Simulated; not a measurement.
# CAsH4, PBE: a self-consistent calculation at fixed positions

Program: an electronic-structure code (development build), plane waves with its own PAW datasets. The system is an isolated atom, molecule or cluster in a periodic box.

## Input

Lengths are in Å, energies in eV and positions fractional. Keys for the starting density, mixing and convergence are left out.

```yaml
crystal:
  lattice:
    - [10.309116, 0.0, 0.0]
    - [0.0, 10.134199, 0.0]
    - [0.0, 0.0, 11.578019]
  atoms:
    - { symbol: C, position: [0.53540973, 0.482153599, 0.586441947], spin: 1.0 }
    - { symbol: As, position: [0.512698815, 0.415243781, 0.428539604] }
    - { symbol: H, position: [0.60962559, 0.426379057, 0.628307362] }
    - { symbol: H, position: [0.557720317, 0.584756219, 0.584591765] }
    - { symbol: H, position: [0.39037441, 0.48757799, 0.399954631] }
    - { symbol: H, position: [0.603500092, 0.509097683, 0.371692638] }
kpoints:
  mp_grid: { grid: [1, 1, 1], shift: [0.0, 0.0, 0.0] }
magnetization:
  spin_polarized: true
scf:
  occupations: { method: fermi_dirac }
hamiltonian:
  pseudopotentials: { kind: paw }
  xc: pbe
basis:
  ecutwfc: 420
```

## Result

- Free energy: -5168.0511 eV per cell, -861.3418 eV per atom (its zero depends on the PAW datasets)
- Energy extrapolated to zero smearing: -5168.0511 eV per cell
- Valence electrons: 23
- k-points at the start of the run: 1
- Spin: collinear
- Total spin moment of the cell: about 1.0 μB

Electrons near each atom are the smooth valence density's integral over a sphere (radii in Å: C 1.06, As 1.40, H 0.66). The spheres may overlap, only waves up to 11 Å⁻¹ are summed, and the values aren't ionic charges. The spin moments are the program's own, from other spheres that don't overlap.

| Atom | Electrons | Spin moment, μB |
|---|---|---|
| C 1 | 4.09 | 0.17 |
| As 2 | 14.55 | 0.00 |
| H 3 | 0.90 | 0.00 |
| H 4 | 0.90 | 0.00 |
| H 5 | 0.72 | 0.01 |
| H 6 | 0.72 | 0.03 |

Long-wave Fourier components of the smooth valence density, as its integral over the cell times exp(-iG·r), in electrons:

| h k l | d, Å | Re | Im |
|---|---|---|---|
| 0 0 1 | 11.578 | -19.3 | -4.42 |
| 1 0 0 | 10.309 | -21.3 | 2.85 |
| 0 1 0 | 10.134 | -19.7 | -7.73 |
| 1 0 1 | 7.699 | 17.5 | 1.94 |
| 1 0 -1 | 7.699 | 18.4 | -6.47 |
| 0 1 1 | 7.626 | 13.7 | 10.2 |
| 0 1 -1 | 7.626 | 19.4 | 3.16 |
| 1 1 0 | 7.227 | 18.9 | 4.86 |
| 1 -1 0 | 7.227 | 17.5 | -9.81 |
| 1 1 1 | 6.131 | -12.7 | -7.78 |
| 1 1 -1 | 6.131 | -19.1 | -1.01 |
| 1 -1 1 | 6.131 | -17.2 | 5.05 |
| 1 -1 -1 | 6.131 | -12.5 | 11.6 |
| 0 0 2 | 5.789 | 10.5 | 7.45 |

This state isn't known to be the ground state.
